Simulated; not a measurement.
# S8Sc4Mn2, r2SCAN: a self-consistent calculation at fixed positions

Program: an electronic-structure code (development build), plane waves with its own PAW datasets. The cell is a crystal's, with a point defect. It was generated, and needn't be a real material.

## Input

Lengths are in Å, energies in eV and positions fractional. Keys for the starting density, mixing and convergence are left out.

```yaml
crystal:
  lattice:
    - [-0.191526, 5.280732, 5.468597]
    - [5.306557, -0.197191, 5.474262]
    - [5.187744, 5.167583, -0.078378]
  atoms:
    - { symbol: S, position: [0.277889, 0.22645, 0.27789], spin: 0.0 }
    - { symbol: S, position: [0.256089, 0.700437, 0.731138], spin: 0.0 }
    - { symbol: S, position: [0.256038, 0.227306, 0.756698], spin: 0.0 }
    - { symbol: S, position: [0.736153, 0.264921, 0.772208], spin: 0.0 }
    - { symbol: S, position: [0.697984, 0.281163, 0.274657], spin: 0.0 }
    - { symbol: Sc, position: [0.729175, 0.757255, 0.752381], spin: 0.0 }
    - { symbol: S, position: [0.264881, 0.748774, 0.232986], spin: 0.0 }
    - { symbol: S, position: [0.719367, 0.726966, 0.280761], spin: 0.0 }
    - { symbol: Sc, position: [0.482702, 0.505417, 0.516537], spin: 0.0 }
    - { symbol: Sc, position: [0.976651, 0.541213, 0.466666], spin: 0.0 }
    - { symbol: Sc, position: [0.49274, 0.489669, 0.993739], spin: 0.0 }
    - { symbol: S, position: [0.508078, 0.98538, 0.478447], spin: 0.0 }
    - { symbol: Mn, position: [0.0874, 0.165184, 0.153221], spin: 4.5 }
    - { symbol: Mn, position: [0.900793, 0.869952, 0.856457], spin: -4.5 }
kpoints:
  mp_grid: { grid: [3, 3, 3], shift: [0.5, 0.0, 0.0] }
magnetization:
  spin_polarized: true
scf:
  occupations: { method: methfessel_paxton, width: 0.0811 }
hamiltonian:
  pseudopotentials: { kind: paw }
  xc: r2scan
basis:
  ecutwfc: 500
```

## Result

- Free energy: -23627.7675 eV per cell, -1687.6977 eV per atom (its zero depends on the PAW datasets)
- Energy extrapolated to zero smearing: -23627.7678 eV per cell
- Valence electrons: 122
- k-points at the start of the run: 14
- Spin: collinear
- Total spin moment of the cell: about 2.0 μB

Electrons near each atom are the smooth valence density's integral over a sphere (radii in Å: S 1.32, Sc 1.40, Mn 1.40). The spheres may overlap, only waves up to 11 Å⁻¹ are summed, and the values aren't ionic charges. The spin moments are the program's own, from other spheres that don't overlap.

| Atom | Electrons | Spin moment, μB |
|---|---|---|
| S 1 | 5.39 | -0.15 |
| S 2 | 5.55 | -0.02 |
| S 3 | 5.22 | -0.02 |
| S 4 | 5.39 | 0.00 |
| S 5 | 5.37 | -0.05 |
| Sc 6 | 9.74 | 0.73 |
| S 7 | 5.33 | 0.00 |
| S 8 | 5.39 | 0.02 |
| Sc 9 | 9.75 | -0.01 |
| Sc 10 | 9.49 | 0.29 |
| Sc 11 | 9.59 | 0.16 |
| S 12 | 5.18 | -0.20 |
| Mn 13 | 13.95 | 4.10 |
| Mn 14 | 14.16 | -3.64 |

Long-wave Fourier components of the smooth valence density, as the integral over the cell of the density times exp(-iG·r), in electrons:

| h k l | d, Å | Re | Im |
|---|---|---|---|
| 0 1 0 | 6.350 | -8.57 | 4.94 |
| 1 0 0 | 6.341 | 2.16 | 4.87 |
| 0 0 1 | 6.157 | 0.57 | 2.84 |
| 1 1 1 | 6.040 | -6.57 | 0.61 |
| 1 1 0 | 5.510 | 1.79 | 1.12 |
| 0 1 1 | 5.336 | -6.60 | -2.58 |
| 1 0 1 | 5.316 | -6.11 | -1.78 |
| 1 -1 0 | 3.881 | 30.5 | 0.43 |
| 1 0 -1 | 3.860 | 22.0 | 1.39 |
| 0 1 -1 | 3.857 | 30.3 | -5.18 |
| 1 2 1 | 3.806 | -20.8 | 0.72 |
| 2 1 1 | 3.795 | -15.7 | 3.84 |
| 1 1 2 | 3.661 | -13.7 | -1.39 |
| 1 2 0 | 3.322 | -28.0 | -5.43 |

This state isn't known to be the ground state.
